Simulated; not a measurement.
# Ni2As2O7, a composed functional: a self-consistent calculation at fixed positions

Program: an electronic-structure code (development build), plane waves with its own PAW datasets. The cell is a known structure type with other elements put in, at an estimated volume. It was generated, and needn't be a real material.

## Input

Lengths are in Å, energies in eV and positions fractional. Keys for the starting density, mixing and convergence are left out.

```yaml
crystal:
  lattice:
    - [3.19767443, 4.29973704, 0.0]
    - [3.57163179, -4.29973704, 0.0]
    - [1.09259653, 0.08191895, -4.44749434]
  atoms:
    - { symbol: Ni, position: [0.3197, 0.6995, 0.517] }
    - { symbol: Ni, position: [0.6803, 0.3005, 0.483] }
    - { symbol: As, position: [0.7878, 0.789, 0.9101] }
    - { symbol: As, position: [0.2122, 0.211, 0.0899] }
    - { symbol: O, position: [0.0, 0.0, 0.0] }
    - { symbol: O, position: [0.3795, 0.3701, 0.7852] }
    - { symbol: O, position: [0.6205, 0.6299, 0.2148] }
    - { symbol: O, position: [0.9379, 0.6405, 0.7259] }
    - { symbol: O, position: [0.0621, 0.3595, 0.2741] }
    - { symbol: O, position: [0.6272, 0.9218, 0.7218] }
    - { symbol: O, position: [0.3728, 0.0782, 0.2782] }
kpoints:
  mp_grid: { grid: [4, 4, 4], shift: [0.0, 0.0, 0.5] }
magnetization:
  spin_polarized: false
scf:
  occupations: { method: gaussian, width: 0.0143 }
  lower_state_search: "off"
hamiltonian:
  pseudopotentials: { kind: paw }
  xc:
    exchange: { pbe: { weight: 1.0, kappa: 0.687, mu: 0.1377 } }
    correlation: pbesol
basis:
  ecutwfc: 420
```

## Result

- Free energy: -25180.0644 eV per cell, -2289.0968 eV per atom (its zero depends on the PAW datasets)
- Energy extrapolated to zero smearing: -25180.0634 eV per cell
- Valence electrons: 108
- k-points at the start of the run: 32
- Spin: not polarised

Electrons near each atom are the smooth valence density's integral over a sphere (radii in Å: Ni 1.38, As 1.40, O 0.95). The spheres may overlap, only waves up to 11 Å⁻¹ are summed, and the values aren't ionic charges.

| Atom | Electrons |
|---|---|
| Ni 1 | 17.19 |
| Ni 2 | 17.19 |
| As 3 | 19.15 |
| As 4 | 19.15 |
| O 5 | 6.22 |
| O 6 | 5.92 |
| O 7 | 5.92 |
| O 8 | 5.96 |
| O 9 | 5.96 |
| O 10 | 5.93 |
| O 11 | 5.93 |

Long-wave Fourier components of the smooth valence density, as its integral over the cell times exp(-iG·r), in electrons:

| h k l | d, Å | Re | Im |
|---|---|---|---|
| 0 1 0 | 5.340 | -3.29 | 0.00 |
| 1 0 0 | 5.105 | -7.68 | 0.00 |
| 0 0 1 | 4.447 | -6.56 | 0.00 |
| 1 -1 0 | 4.299 | 10.8 | 0.00 |
| 0 1 1 | 3.774 | -3.18 | 0.00 |
| 1 0 1 | 3.737 | 7.19 | 0.00 |
| 1 1 0 | 3.283 | -3.21 | 0.00 |
| 0 1 -1 | 3.146 | 33.4 | 0.00 |
| 1 -1 1 | 3.120 | 42.6 | 0.00 |
| 1 0 -1 | 3.068 | 29.8 | 0.00 |
| 1 -1 -1 | 3.063 | 45.2 | 0.00 |
| 1 1 1 | 3.007 | -54.2 | 0.00 |
| 1 -2 0 | 2.673 | 23.0 | 0.00 |
| 0 2 0 | 2.670 | -30.0 | 0.00 |

This state isn't known to be the ground state.
